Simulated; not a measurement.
# N5Ca10, a composed functional: a self-consistent calculation at fixed positions

Program: an electronic-structure code (development build), plane waves with its own PAW datasets. The cell is a slab in vacuum. It was generated, and needn't be a real material.

## Input

Lengths are in Å, energies in eV and positions fractional. Keys for the starting density, mixing and convergence are left out.

```yaml
crystal:
  lattice:
    - [7.443426, 0.0, 0.0]
    - [0.081392, -3.664353, 0.0]
    - [0.0, 0.0, 21.307836]
  atoms:
    - { symbol: "N", position: [0.860334, 0.714028, 0.059894] }
    - { symbol: "N", position: [0.685482, 0.226121, 0.18753] }
    - { symbol: "N", position: [0.394404, 0.692864, 0.313659] }
    - { symbol: "N", position: [0.173863, 0.149472, 0.443045] }
    - { symbol: "N", position: [0.931278, 0.653569, 0.542144] }
    - { symbol: Ca, position: [0.653039, 0.15311, 0.081552] }
    - { symbol: Ca, position: [0.419646, 0.660189, 0.191935] }
    - { symbol: Ca, position: [0.19325, 0.132482, 0.315892] }
    - { symbol: Ca, position: [0.952569, 0.665336, 0.451049] }
    - { symbol: Ca, position: [0.780443, 0.247357, 0.552863] }
    - { symbol: Ca, position: [0.132245, 0.275395, 0.075604] }
    - { symbol: Ca, position: [0.873801, 0.733455, 0.173064] }
    - { symbol: Ca, position: [0.636881, 0.281766, 0.29345] }
    - { symbol: Ca, position: [0.387421, 0.732384, 0.4122] }
    - { symbol: Ca, position: [0.209562, 0.18237, 0.550937] }
kpoints:
  mp_grid: { grid: [3, 5, 1], shift: [0.0, 0.5, 0.0] }
magnetization:
  spin_polarized: false
scf:
  occupations: { method: fermi_dirac, width: 0.0573 }
  lower_state_search: "off"
hamiltonian:
  pseudopotentials: { kind: paw }
  xc: { exchange: rpbe, correlation: lda }
basis:
  ecutwfc: 420
```

## Result

- Free energy: -20390.5981 eV per cell, -1359.3732 eV per atom (its zero depends on the PAW datasets)
- Energy extrapolated to zero smearing: -20390.5638 eV per cell
- Valence electrons: 125
- k-points at the start of the run: 8
- Spin: not polarised

Electrons near each atom are the smooth valence density's integral over a sphere (radii in Å: N 1.02, Ca 1.40). The spheres may overlap, only waves up to 11 Å⁻¹ are summed, and the values aren't ionic charges.

| Atom | Electrons |
|---|---|
| N 1 | 4.64 |
| N 2 | 4.84 |
| N 3 | 4.88 |
| N 4 | 4.77 |
| N 5 | 4.99 |
| Ca 6 | 8.69 |
| Ca 7 | 8.50 |
| Ca 8 | 8.64 |
| Ca 9 | 8.98 |
| Ca 10 | 9.00 |
| Ca 11 | 8.40 |
| Ca 12 | 8.71 |
| Ca 13 | 8.60 |
| Ca 14 | 8.79 |
| Ca 15 | 8.48 |

Long-wave Fourier components of the smooth valence density, as the integral over the cell of the density times exp(-iG·r), in electrons:

| h k l | d, Å | Re | Im |
|---|---|---|---|
| 0 0 1 | 21.308 | -22.5 | -59.0 |
| 0 0 2 | 10.654 | 15.2 | -18.0 |
| 1 0 0 | 7.442 | 6.53 | 1.32 |
| 0 0 3 | 7.103 | -18.3 | -6.38 |
| 1 0 1 | 7.026 | -7.99 | 25.2 |
| 1 0 -1 | 7.026 | -6.63 | 3.47 |
| 1 0 2 | 6.101 | 44.9 | -9.27 |
| 1 0 -2 | 6.101 | 3.10 | 8.01 |
| 0 0 4 | 5.327 | 0.05 | -19.7 |
| 1 0 3 | 5.138 | -17.3 | -18.0 |
| 1 0 -3 | 5.138 | -5.41 | -4.84 |
| 1 0 4 | 4.332 | 5.78 | -0.41 |
| 1 0 -4 | 4.332 | 3.29 | 8.05 |
| 0 0 5 | 4.262 | -6.96 | 4.19 |

This state isn't known to be the ground state.
